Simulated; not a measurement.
# Na2S2La2PdO4, r2SCAN +U: a self-consistent calculation at fixed positions

Program: an electronic-structure code (development build), plane waves with its own PAW datasets. The cell is a stack of two films. It was generated, and needn't be a real material.

## Input

Lengths are in Å, energies in eV and positions fractional. Keys for the starting density, mixing and convergence are left out.

```yaml
crystal:
  lattice:
    - [3.942489, 0.01142, -0.008852]
    - [0.012098, 4.166132, -0.01431]
    - [-0.029217, -0.044589, 13.028484]
  atoms:
    - { symbol: Na, position: [0.388544, 0.810423, 0.113955] }
    - { symbol: Na, position: [0.769603, 0.284745, 0.348333] }
    - { symbol: S, position: [0.937389, 0.287696, 0.120013] }
    - { symbol: S, position: [0.276483, 0.782564, 0.354891] }
    - { symbol: La, position: [0.205145, 0.461981, 0.748475] }
    - { symbol: La, position: [0.756038, 0.986889, 0.576376] }
    - { symbol: Pd, position: [0.716716, 0.960606, 0.888759] }
    - { symbol: O, position: [0.727543, 0.463438, 0.890662] }
    - { symbol: O, position: [0.203772, 0.980802, 0.886731] }
    - { symbol: O, position: [0.223055, 0.958941, 0.663444] }
    - { symbol: O, position: [0.706865, 0.502193, 0.668698] }
kpoints:
  mp_grid: { grid: [5, 4, 2], shift: [0.5, 0.0, 0.0] }
magnetization:
  spin_polarized: false
scf:
  occupations: { method: fermi_dirac }
  lower_state_search: "off"
hamiltonian:
  pseudopotentials: { kind: paw }
  xc: r2scan
  hubbard: { projectors: atomic, sites: [{ species: Pd, l: d, u_eff: 3.3 }] }
basis:
  ecutwfc: 500
```

## Result

- Free energy: -26585.1165 eV per cell, -2416.8288 eV per atom (its zero depends on the PAW datasets)
- Energy extrapolated to zero smearing: -26584.9593 eV per cell
- Valence electrons: 94
- k-points at the start of the run: 22
- Spin: not polarised

Electrons near each atom are the smooth valence density's integral over a sphere (radii in Å: Na 1.40, S 1.32, La 1.40, Pd 1.40, O 0.95). The spheres may overlap, only waves up to 11 Å⁻¹ are summed, and the values aren't ionic charges.

| Atom | Electrons |
|---|---|
| Na 1 | 8.24 |
| Na 2 | 8.27 |
| S 3 | 5.01 |
| S 4 | 5.15 |
| La 5 | 8.39 |
| La 6 | 8.33 |
| Pd 7 | 17.52 |
| O 8 | 5.56 |
| O 9 | 5.63 |
| O 10 | 5.81 |
| O 11 | 5.80 |

Eigenvalues of the Hubbard occupation matrices (for one spin):

- Pd 7 4d: 0.69 0.95 0.96 0.97 0.98

Long-wave Fourier components of the smooth valence density, as its integral over the cell times exp(-iG·r), in electrons:

| h k l | d, Å | Re | Im |
|---|---|---|---|
| 0 0 1 | 13.028 | 9.60 | 22.7 |
| 0 0 2 | 6.514 | -7.23 | 9.70 |
| 0 0 3 | 4.343 | 2.05 | 8.17 |
| 0 1 0 | 4.166 | 14.7 | 3.20 |
| 0 1 -1 | 3.976 | 9.44 | 0.24 |
| 0 1 1 | 3.960 | 4.00 | 10.0 |
| 1 0 0 | 3.942 | -2.61 | 13.7 |
| 1 0 -1 | 3.778 | 1.36 | 0.17 |
| 1 0 1 | 3.769 | -8.15 | 2.16 |
| 0 1 -2 | 3.521 | 5.37 | -2.19 |
| 0 1 2 | 3.499 | 16.3 | 9.12 |
| 1 0 -2 | 3.380 | 13.2 | 6.39 |
| 1 0 2 | 3.366 | -17.3 | 8.35 |
| 0 0 4 | 3.257 | -40.0 | 3.48 |

This state isn't known to be the ground state.
